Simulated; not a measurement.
# F6TeSnV, PBE: a self-consistent calculation at fixed positions

Program: an electronic-structure code (development build), plane waves with its own PAW datasets. The cell is a crystal's, with a point defect. It was generated, and needn't be a real material.

## Input

Lengths are in Å, energies in eV and positions fractional. Keys for the starting density, mixing and convergence are left out.

```yaml
crystal:
  lattice:
    - [2.975419, 4.903101, -0.063352]
    - [-2.800471, 4.802094, -0.114739]
    - [-2.812642, 1.474694, 5.254959]
  atoms:
    - { symbol: F, position: [0.41412, 0.557154, 0.248748] }
    - { symbol: F, position: [0.025048, 0.192719, 0.249467] }
    - { symbol: F, position: [0.819154, 0.769092, 0.240428] }
    - { symbol: F, position: [0.585001, 0.428934, 0.765935] }
    - { symbol: F, position: [0.981809, 0.807859, 0.756181] }
    - { symbol: F, position: [0.166262, 0.234641, 0.741376] }
    - { symbol: Te, position: [0.497642, 0.006479, 0.49291] }
    - { symbol: Sn, position: [0.000808, 0.991125, 0.999145] }
    - { symbol: V, position: [0.568693, 0.866805, 0.988615] }
kpoints:
  mp_grid: { grid: [4, 4, 4], shift: [0.0, 0.5, 0.0] }
magnetization:
  spin_polarized: false
scf:
  occupations: { method: fermi_dirac }
  lower_state_search: "off"
hamiltonian:
  pseudopotentials: { kind: paw }
  xc: pbe
basis:
  ecutwfc: 420
```

## Result

- Free energy: -20762.9146 eV per cell, -2306.9905 eV per atom (its zero depends on the PAW datasets)
- Energy extrapolated to zero smearing: -20762.7500 eV per cell
- Valence electrons: 85
- k-points at the start of the run: 32
- Spin: not polarised

Electrons near each atom are the smooth valence density's integral over a sphere (radii in Å: F 0.96, Te 1.40, Sn 1.40, V 1.40). The spheres may overlap, only waves up to 11 Å⁻¹ are summed, and the values aren't ionic charges.

| Atom | Electrons |
|---|---|
| F 1 | 6.64 |
| F 2 | 6.61 |
| F 3 | 6.78 |
| F 4 | 6.61 |
| F 5 | 6.63 |
| F 6 | 6.67 |
| Te 7 | 13.77 |
| Sn 8 | 12.20 |
| V 9 | 12.32 |

Long-wave Fourier components of the smooth valence density, as its integral over the cell times exp(-iG·r), in electrons:

| h k l | d, Å | Re | Im |
|---|---|---|---|
| 0 0 1 | 5.307 | 9.96 | 0.43 |
| 1 0 0 | 4.802 | -3.68 | 4.03 |
| 1 1 0 | 4.685 | -6.22 | -3.06 |
| 0 1 1 | 4.625 | 9.67 | 9.47 |
| 1 0 -1 | 4.263 | 9.96 | 4.77 |
| 0 1 0 | 4.227 | 22.7 | 6.88 |
| 1 1 1 | 4.076 | 9.67 | -2.67 |
| 1 1 -1 | 3.132 | 13.8 | -2.94 |
| 1 0 1 | 3.120 | 12.3 | 4.77 |
| 0 1 2 | 3.035 | 27.0 | 7.40 |
| 1 -1 -1 | 2.886 | 1.38 | 7.39 |
| 2 1 0 | 2.864 | 8.18 | -1.18 |
| 1 2 1 | 2.778 | 2.50 | -7.29 |
| 0 1 -1 | 2.710 | -0.40 | 6.90 |

This state isn't known to be the ground state.
